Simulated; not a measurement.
# Bi2Mg2Sr, r2SCAN: a self-consistent calculation at fixed positions

Program: an electronic-structure code (development build), plane waves with its own PAW datasets. The cell is a known structure type with other elements put in, at an estimated volume. It was generated, and needn't be a real material.

## Input

Lengths are in Å, energies in eV and positions fractional. Keys for the starting density, mixing and convergence are left out.

```yaml
crystal:
  lattice:
    - [2.375306, 4.114148, 0.0]
    - [-2.375306, 4.114148, 0.0]
    - [0.0, 0.0, 8.034986]
  atoms:
    - { symbol: Bi, position: [0.3333, 0.3334, 0.2641] }
    - { symbol: Bi, position: [0.6667, 0.6666, 0.7359] }
    - { symbol: Mg, position: [0.3333, 0.3334, 0.6274] }
    - { symbol: Mg, position: [0.6667, 0.6666, 0.3726] }
    - { symbol: Sr, position: [0.0, 0.0, 0.0] }
kpoints:
  mp_grid: { grid: [5, 5, 3], shift: [0.0, 0.0, 0.0] }
magnetization:
  spin_polarized: false
scf:
  occupations: { method: fermi_dirac }
  lower_state_search: "off"
hamiltonian:
  pseudopotentials: { kind: paw }
  xc: r2scan
basis:
  ecutwfc: 500
```

## Result

- Free energy: -32233.7663 eV per cell, -6446.7533 eV per atom (its zero depends on the PAW datasets)
- Energy extrapolated to zero smearing: -32233.7661 eV per cell
- Valence electrons: 60
- k-points at the start of the run: 24
- Spin: not polarised

Electrons near each atom are the smooth valence density's integral over a sphere (radii in Å: Bi 1.40, Mg 1.40, Sr 1.40). The spheres may overlap, only waves up to 11 Å⁻¹ are summed, and the values aren't ionic charges.

| Atom | Electrons |
|---|---|
| Bi 1 | 13.10 |
| Bi 2 | 13.10 |
| Mg 3 | 8.87 |
| Mg 4 | 8.87 |
| Sr 5 | 7.97 |

Long-wave Fourier components of the smooth valence density, as its integral over the cell times exp(-iG·r), in electrons:

| h k l | d, Å | Re | Im |
|---|---|---|---|
| 0 0 1 | 8.035 | -6.75 | 0.00 |
| 0 1 0 | 4.114 | -12.3 | 0.00 |
| 1 0 0 | 4.114 | -12.3 | 0.00 |
| 1 1 0 | 4.114 | -12.3 | 0.00 |
| 0 0 2 | 4.018 | -14.8 | 0.00 |
| 0 1 1 | 3.662 | 4.64 | 0.00 |
| 0 1 -1 | 3.662 | 19.0 | 0.00 |
| 1 0 1 | 3.662 | 4.63 | 0.00 |
| 1 0 -1 | 3.662 | 19.0 | 0.00 |
| 1 1 1 | 3.662 | 19.0 | 0.00 |
| 1 1 -1 | 3.662 | 4.63 | 0.00 |
| 0 1 2 | 2.874 | 2.31 | 0.00 |
| 0 1 -2 | 2.874 | 21.7 | 0.00 |
| 1 0 2 | 2.874 | 2.30 | 0.00 |

This state isn't known to be the ground state.
